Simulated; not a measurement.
# Ca6N2P2, PBE: a self-consistent calculation at fixed positions

Program: an electronic-structure code (development build), plane waves with its own PAW datasets. The cell is a slab in vacuum. It was generated, and needn't be a real material.

## Input

Lengths are in Å, energies in eV and positions fractional. Keys for the starting density, mixing and convergence are left out.

```yaml
crystal:
  lattice:
    - [6.769915, 0.0, 0.0]
    - [-0.065578, -4.937336, 0.0]
    - [0.0, 0.0, 22.24772296]
  atoms:
    - { symbol: Ca, position: [0.849757, 0.487728, 0.46786035] }
    - { symbol: Ca, position: [0.363825, 0.477184, 0.60937041] }
    - { symbol: Ca, position: [0.624629, 0.974132, 0.39043693] }
    - { symbol: Ca, position: [0.159985, 0.968373, 0.5326294] }
    - { symbol: Ca, position: [0.363271, 0.515039, 0.46247442] }
    - { symbol: Ca, position: [0.894266, 0.462464, 0.60956307] }
    - { symbol: "N", position: [0.641829, 0.497506, 0.39425294] }
    - { symbol: "N", position: [0.154944, 0.513418, 0.5349072] }
    - { symbol: P, position: [0.141271, 0.003024, 0.39344748] }
    - { symbol: P, position: [0.64421, 0.951796, 0.54345469] }
kpoints:
  mp_grid: { grid: [3, 4, 1], shift: [0.0, 0.0, 0.0] }
magnetization:
  spin_polarized: false
scf:
  occupations: { method: fermi_dirac }
hamiltonian:
  pseudopotentials: { kind: paw }
  xc: pbe
basis:
  ecutwfc: 420
```

## Result

- Free energy: -13183.5887 eV per cell, -1318.3589 eV per atom (its zero depends on the PAW datasets)
- Energy extrapolated to zero smearing: -13183.4388 eV per cell
- Valence electrons: 80
- k-points at the start of the run: 7
- Spin: not polarised

Electrons near each atom are the smooth valence density's integral over a sphere (radii in Å: Ca 1.40, N 1.02, P 1.39). The spheres may overlap, only waves up to 11 Å⁻¹ are summed, and the values aren't ionic charges.

| Atom | Electrons |
|---|---|
| Ca 1 | 8.63 |
| Ca 2 | 8.57 |
| Ca 3 | 8.42 |
| Ca 4 | 8.58 |
| Ca 5 | 8.67 |
| Ca 6 | 8.43 |
| N 7 | 4.62 |
| N 8 | 4.85 |
| P 9 | 4.09 |
| P 10 | 4.21 |

Long-wave Fourier components of the smooth valence density, as its integral over the cell times exp(-iG·r), in electrons:

| h k l | d, Å | Re | Im |
|---|---|---|---|
| 0 0 1 | 22.248 | -69.1 | 0.10 |
| 0 0 2 | 11.124 | 42.0 | 0.01 |
| 0 0 3 | 7.416 | -11.7 | -0.14 |
| 1 0 0 | 6.769 | -1.01 | -2.35 |
| 1 0 1 | 6.476 | 6.11 | 9.08 |
| 1 0 -1 | 6.476 | -6.23 | -2.63 |
| 1 0 2 | 5.783 | -7.15 | -14.8 |
| 1 0 -2 | 5.783 | 12.7 | 3.86 |
| 0 0 4 | 5.562 | -9.27 | 0.12 |
| 1 0 3 | 5.000 | 4.24 | 17.2 |
| 1 0 -3 | 5.000 | -16.2 | -1.35 |
| 0 1 0 | 4.937 | -17.3 | 1.41 |
| 0 1 1 | 4.820 | 17.0 | -10.1 |
| 0 1 -1 | 4.820 | 13.3 | 6.68 |

This state isn't known to be the ground state.
